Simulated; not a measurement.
# GdO, r2SCAN with spin-orbit coupling: a self-consistent calculation at fixed positions

Program: an electronic-structure code (development build), plane waves with its own PAW datasets. The cell is strained, with displaced atoms. It was generated, and needn't be a real material.

## Input

Lengths are in Å, energies in eV and positions fractional. Keys for the starting density, mixing and convergence are left out.

```yaml
crystal:
  lattice:
    - [0.006577, 2.647234, 2.624099]
    - [2.881215, -0.03174, 2.662417]
    - [2.889517, 2.693855, -0.040043]
  atoms:
    - { symbol: Gd, position: [0.984345, 0.004931, 0.047848], spin: 7, spin_axis: [0.00176, 0.7102, 0.704] }
    - { symbol: O, position: [0.291555, 0.252015, 0.234831] }
kpoints:
  mp_grid: { grid: [6, 6, 6], shift: [0.0, 0.5, 0.0] }
magnetization:
  noncollinear: true
  spin_orbit: true
scf:
  occupations: { method: fermi_dirac }
hamiltonian:
  pseudopotentials: { kind: paw_fr }
  xc: r2scan
basis:
  ecutwfc: 500
```

## Result

- Free energy: -9898.9614 eV per cell, -4949.4807 eV per atom (its zero depends on the PAW datasets)
- Energy extrapolated to zero smearing: -9898.9546 eV per cell
- Valence electrons: 24
- k-points at the start of the run: 216
- Spin: spinor wavefunctions
- Total spin moment of the cell: about (0.0, 5.6, 5.5) μB

Electrons near each atom are the smooth valence density's integral over a sphere (radii in Å: Gd 1.40, O 0.95). The spheres may overlap, only waves up to 11 Å⁻¹ are summed, and the values aren't ionic charges. The spin moments are the program's own, under a smooth weight round each atom that overlaps its neighbours', so an atom can show some of a neighbour's spin and they needn't add up to the total.

| Atom | Electrons | Spin moment (x, y, z), μB |
|---|---|---|
| Gd 1 | 15.72 | 0.01, 4.88, 4.84 |
| O 2 | 5.70 | 0.00, 0.18, 0.18 |

Long-wave Fourier components of the smooth valence density, as its integral over the cell times exp(-iG·r), in electrons:

| h k l | d, Å | Re | Im |
|---|---|---|---|
| 0 0 1 | 3.201 | 10.9 | -7.89 |
| 0 1 0 | 3.188 | 10.9 | -5.01 |
| 1 1 1 | 3.135 | 11.3 | 2.06 |
| 1 0 0 | 3.125 | 9.53 | -3.43 |
| 0 1 1 | 2.882 | 4.99 | -3.67 |
| 1 0 1 | 2.686 | 4.99 | -1.19 |
| 1 1 0 | 2.662 | 5.22 | 1.79 |
| 1 1 2 | 1.970 | 8.48 | -3.49 |
| 1 -1 0 | 1.960 | 9.12 | 0.06 |
| 1 0 -1 | 1.956 | 8.58 | 1.40 |
| 1 2 1 | 1.955 | 8.98 | -2.19 |
| 0 1 -1 | 1.919 | 8.77 | 1.33 |
| 2 1 1 | 1.864 | 8.20 | -1.95 |
| 0 1 2 | 1.721 | 3.60 | -0.63 |

This state isn't known to be the ground state.
